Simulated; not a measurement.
# PbNiF6, PBE: a self-consistent calculation at fixed positions

Program: an electronic-structure code (development build), plane waves with its own PAW datasets. The cell matches entry 1527520 of the Crystallography Open Database, at 1.016 times its volume per atom.

## Input

Lengths are in Å, energies in eV and positions fractional. Keys for the starting density, mixing and convergence are left out.

```yaml
crystal:
  lattice:
    - [2.618904, 4.536072, 0.0]
    - [-2.618904, 4.536072, 0.0]
    - [0.0, -3.024045, 4.691577]
  atoms:
    - { symbol: Pb, position: [0.5, 0.5, 0.5] }
    - { symbol: Ni, position: [0.0, 0.0, 0.0] }
    - { symbol: F, position: [0.239, 0.619, 0.76] }
    - { symbol: F, position: [0.902, 0.239, 0.76] }
    - { symbol: F, position: [0.619, 0.902, 0.76] }
    - { symbol: F, position: [0.761, 0.381, 0.24] }
    - { symbol: F, position: [0.098, 0.761, 0.24] }
    - { symbol: F, position: [0.381, 0.098, 0.24] }
kpoints:
  mp_grid: { grid: [4, 4, 4], shift: [0.0, 0.0, 0.5] }
magnetization:
  spin_polarized: true
  magnetic_field: -5.22
scf:
  occupations: { method: gaussian, width: 0.2051 }
hamiltonian:
  pseudopotentials: { kind: paw }
  xc: pbe
basis:
  ecutwfc: 420
```

## Result

- Free energy: -22594.3320 eV per cell, -2824.2915 eV per atom (its zero depends on the PAW datasets)
- Energy extrapolated to zero smearing: -22594.3289 eV per cell
- Valence electrons: 74
- k-points at the start of the run: 32 (the crystal's symmetry wasn't imposed)
- Spin: collinear
- Total spin moment of the cell: about -2.0 μB

Electrons near each atom are the smooth valence density's integral over a sphere (radii in Å: Pb 1.40, Ni 1.38, F 0.96). The spheres may overlap, only waves up to 11 Å⁻¹ are summed, and the values aren't ionic charges. The spin moments are the program's own, from other spheres that don't overlap.

| Atom | Electrons | Spin moment, μB |
|---|---|---|
| Pb 1 | 12.05 | -0.01 |
| Ni 2 | 17.72 | -1.63 |
| F 3 | 6.68 | -0.05 |
| F 4 | 6.68 | -0.05 |
| F 5 | 6.68 | -0.05 |
| F 6 | 6.68 | -0.05 |
| F 7 | 6.68 | -0.05 |
| F 8 | 6.68 | -0.05 |

Long-wave Fourier components of the smooth valence density, as its integral over the cell times exp(-iG·r), in electrons:

| h k l | d, Å | Re | Im |
|---|---|---|---|
| 0 0 1 | 4.692 | 7.78 | 0.00 |
| 0 1 0 | 4.317 | 7.41 | 0.00 |
| 1 0 0 | 4.317 | 7.41 | 0.00 |
| 1 1 -1 | 4.317 | 7.41 | 0.00 |
| 1 1 0 | 3.813 | 26.8 | 0.00 |
| 0 1 -1 | 3.813 | 26.8 | 0.00 |
| 1 0 -1 | 3.813 | 26.8 | 0.00 |
| 0 1 1 | 2.780 | 17.1 | 0.00 |
| 1 0 1 | 2.780 | 17.1 | 0.00 |
| 1 1 -2 | 2.780 | 17.1 | 0.00 |
| 1 -1 0 | 2.619 | 4.34 | 0.00 |
| 1 2 -1 | 2.619 | 4.34 | 0.00 |
| 2 1 -1 | 2.619 | 4.34 | 0.00 |
| 1 1 1 | 2.392 | 5.00 | 0.00 |

This state isn't known to be the ground state.
